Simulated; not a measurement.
# PPbLi2, a composed functional: a self-consistent calculation at fixed positions

Program: an electronic-structure code (development build), plane waves with its own PAW datasets. The cell is a known structure type with other elements put in, at an estimated volume, with no exact symmetry. It was generated, and needn't be a real material.

## Input

Lengths are in Å, energies in eV and positions fractional. Keys for the starting density, mixing and convergence are left out.

```yaml
crystal:
  lattice:
    - [-0.08343466, 3.43660162, 3.63488663]
    - [3.39135104, 0.03039525, 3.52105671]
    - [3.32784901, 3.25926967, 0.09389728]
  atoms:
    - { symbol: P, position: [0.986007, 0.050459, 0.967034] }
    - { symbol: Pb, position: [0.487804, 0.512496, 0.522755] }
    - { symbol: Li, position: [0.24502, 0.265475, 0.256909] }
    - { symbol: Li, position: [0.723521, 0.770593, 0.770447] }
kpoints:
  mp_grid: { grid: [5, 5, 5], shift: [0.5, 0.0, 0.0] }
magnetization:
  spin_polarized: false
scf:
  occupations: { method: fermi_dirac }
  lower_state_search: "off"
hamiltonian:
  pseudopotentials: { kind: paw }
  xc: { exchange: { rpw86: 0.84, slater: 0.16 }, correlation: vwn5 }
basis:
  ecutwfc: 420
```

## Result

- Free energy: -13201.9915 eV per cell, -3300.4979 eV per atom (its zero depends on the PAW datasets)
- Energy extrapolated to zero smearing: -13201.9710 eV per cell
- Valence electrons: 25
- k-points at the start of the run: 63
- Spin: not polarised

Electrons near each atom are the smooth valence density's integral over a sphere (radii in Å: P 1.39, Pb 1.40, Li 1.40). The spheres may overlap, only waves up to 11 Å⁻¹ are summed, and the values aren't ionic charges.

| Atom | Electrons |
|---|---|
| P 1 | 4.21 |
| Pb 2 | 12.05 |
| Li 3 | 2.60 |
| Li 4 | 2.58 |

Long-wave Fourier components of the smooth valence density, as its integral over the cell times exp(-iG·r), in electrons:

| h k l | d, Å | Re | Im |
|---|---|---|---|
| 1 0 0 | 4.093 | -7.01 | -0.51 |
| 1 1 1 | 3.957 | -6.46 | 1.31 |
| 0 1 0 | 3.917 | -6.60 | -0.17 |
| 0 0 1 | 3.816 | -6.25 | 1.87 |
| 1 1 0 | 3.526 | 7.10 | -0.54 |
| 0 1 1 | 3.399 | 6.73 | -1.33 |
| 1 0 1 | 3.326 | 6.56 | 0.08 |
| 2 1 1 | 2.496 | 10.4 | -0.34 |
| 1 0 -1 | 2.452 | 9.85 | 1.76 |
| 1 2 1 | 2.442 | 9.76 | -2.29 |
| 1 -1 0 | 2.430 | 9.79 | 1.96 |
| 0 1 -1 | 2.350 | 9.33 | -0.12 |
| 1 1 2 | 2.327 | 9.07 | -1.99 |
| 2 1 0 | 2.156 | -3.93 | -0.40 |

This state isn't known to be the ground state.
